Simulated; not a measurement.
# H2FeGa2, r2SCAN: a self-consistent calculation at fixed positions

Program: an electronic-structure code (development build), plane waves with its own PAW datasets. The cell is a known structure type with other elements put in, then strained and with its atoms displaced. It was generated, and needn't be a real material.

## Input

Lengths are in Å, energies in eV and positions fractional. Keys for the starting density, mixing and convergence are left out.

```yaml
crystal:
  lattice:
    - [2.068586, 3.438293, 0.032955]
    - [-2.00431, 3.401184, 0.002639]
    - [0.032796, 0.022232, 4.221395]
  atoms:
    - { symbol: H, position: [0.31991, 0.358207, 0.106287] }
    - { symbol: H, position: [0.6089, 0.717898, 0.895013] }
    - { symbol: Fe, position: [0.04826, 0.947732, 0.026387], spin: 4.0 }
    - { symbol: Ga, position: [0.349005, 0.272377, 0.508624] }
    - { symbol: Ga, position: [0.660236, 0.68155, 0.46407] }
kpoints:
  mp_grid: { grid: [5, 5, 4], shift: [0.5, 0.5, 0.0] }
magnetization:
  spin_polarized: true
scf:
  occupations: { method: methfessel_paxton, width: 0.0955 }
hamiltonian:
  pseudopotentials: { kind: paw }
  xc: r2scan
basis:
  ecutwfc: 500
```

## Result

- Free energy: -12094.1783 eV per cell, -2418.8357 eV per atom (its zero depends on the PAW datasets)
- Energy extrapolated to zero smearing: -12094.1783 eV per cell
- Valence electrons: 44
- k-points at the start of the run: 51
- Spin: collinear
- Total spin moment of the cell: about 3.7 μB

Electrons near each atom are the smooth valence density's integral over a sphere (radii in Å: H 0.66, Fe 1.40, Ga 1.40). The spheres may overlap, only waves up to 11 Å⁻¹ are summed, and the values aren't ionic charges. The spin moments are the program's own, from other spheres that don't overlap.

| Atom | Electrons | Spin moment, μB |
|---|---|---|
| H 1 | 0.65 | 0.04 |
| H 2 | 0.64 | 0.03 |
| Fe 3 | 14.90 | 3.09 |
| Ga 4 | 12.56 | 0.01 |
| Ga 5 | 12.51 | 0.01 |

Long-wave Fourier components of the smooth valence density, as its integral over the cell times exp(-iG·r), in electrons:

| h k l | d, Å | Re | Im |
|---|---|---|---|
| 0 0 1 | 4.221 | -6.67 | -4.00 |
| 1 0 0 | 3.527 | -0.28 | -3.62 |
| 0 1 0 | 3.471 | 5.44 | 3.33 |
| 1 1 0 | 3.419 | -0.95 | -1.12 |
| 1 0 1 | 2.731 | 19.8 | -4.53 |
| 0 1 -1 | 2.691 | 12.0 | 5.20 |
| 1 0 -1 | 2.683 | 17.9 | -2.35 |
| 0 1 1 | 2.671 | 16.1 | 3.59 |
| 1 1 1 | 2.670 | 19.5 | 0.28 |
| 1 1 -1 | 2.644 | 21.6 | 2.39 |
| 0 0 2 | 2.110 | 22.4 | -0.51 |
| 1 -1 0 | 2.036 | 20.8 | -6.96 |
| 2 1 0 | 2.005 | 22.7 | -0.94 |
| 1 2 0 | 1.974 | 20.7 | 5.87 |

This state isn't known to be the ground state.
